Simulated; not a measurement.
# N2Ti2I2, HSE06: a self-consistent calculation at fixed positions

Program: an electronic-structure code (development build), plane waves with its own PAW datasets. The cell is strained, with displaced atoms. It was generated, and needn't be a real material.

## Input

Lengths are in Å, energies in eV and positions fractional. Keys for the starting density, mixing and convergence are left out.

```yaml
crystal:
  lattice:
    - [3.897011, -0.001044, 0.034179]
    - [-0.000931, 3.405316, 0.009494]
    - [0.077663, 0.024187, 9.180148]
  atoms:
    - { symbol: "N", position: [0.006277, 0.042234, 0.973607] }
    - { symbol: "N", position: [0.463589, 0.504633, 0.030849] }
    - { symbol: Ti, position: [0.987541, 0.483089, 0.075129] }
    - { symbol: Ti, position: [0.505376, 0.969484, 0.916098] }
    - { symbol: I, position: [0.01784, 5.0e-06, 0.306511] }
    - { symbol: I, position: [0.529779, 0.501542, 0.682689] }
kpoints:
  mp_grid: { grid: [3, 4, 1], shift: [0, 0, 0] }
magnetization:
  spin_polarized: false
scf:
  occupations: { method: fermi_dirac }
hamiltonian:
  pseudopotentials: { kind: paw }
  xc: hse06
basis:
  ecutwfc: 420
```

## Result

The hybrid ran on the mesh above. Its free energy and density were then corrected to a 5×5×2 mesh, by adding the change that a PBE run showed between the two meshes.

- Free energy: -20807.7829 eV per cell, -3467.9638 eV per atom (its zero depends on the PAW datasets)
- Valence electrons: 68
- k-points at the start of the run: 7
- Spin: not polarised

Electrons near each atom are the smooth valence density's integral over a sphere (radii in Å: N 1.02, Ti 1.40, I 1.40). The spheres may overlap, only waves up to 11 Å⁻¹ are summed, and the values aren't ionic charges.

| Atom | Electrons |
|---|---|
| N 1 | 5.15 |
| N 2 | 5.09 |
| Ti 3 | 11.95 |
| Ti 4 | 11.52 |
| I 5 | 15.22 |
| I 6 | 15.20 |

Long-wave Fourier components of the smooth valence density, as its integral over the cell times exp(-iG·r), in electrons:

| h k l | d, Å | Re | Im |
|---|---|---|---|
| 0 0 1 | 9.179 | 17.0 | -0.04 |
| 0 0 2 | 4.590 | -0.90 | -0.96 |
| 1 0 0 | 3.897 | 0.25 | 0.76 |
| 1 0 1 | 3.609 | -2.21 | -28.4 |
| 1 0 -1 | 3.565 | 4.16 | 26.8 |
| 0 1 0 | 3.405 | -0.25 | -0.13 |
| 0 1 1 | 3.198 | -0.74 | -11.8 |
| 0 1 -1 | 3.187 | 1.25 | 11.0 |
| 0 0 3 | 3.060 | 26.0 | 1.73 |
| 1 0 2 | 2.996 | 1.88 | 3.49 |
| 1 0 -2 | 2.946 | -2.25 | -4.99 |
| 0 1 2 | 2.742 | -2.84 | 25.7 |
| 0 1 -2 | 2.728 | -0.33 | -26.7 |
| 1 -1 0 | 2.565 | 10.8 | 0.61 |

This state isn't known to be the ground state.
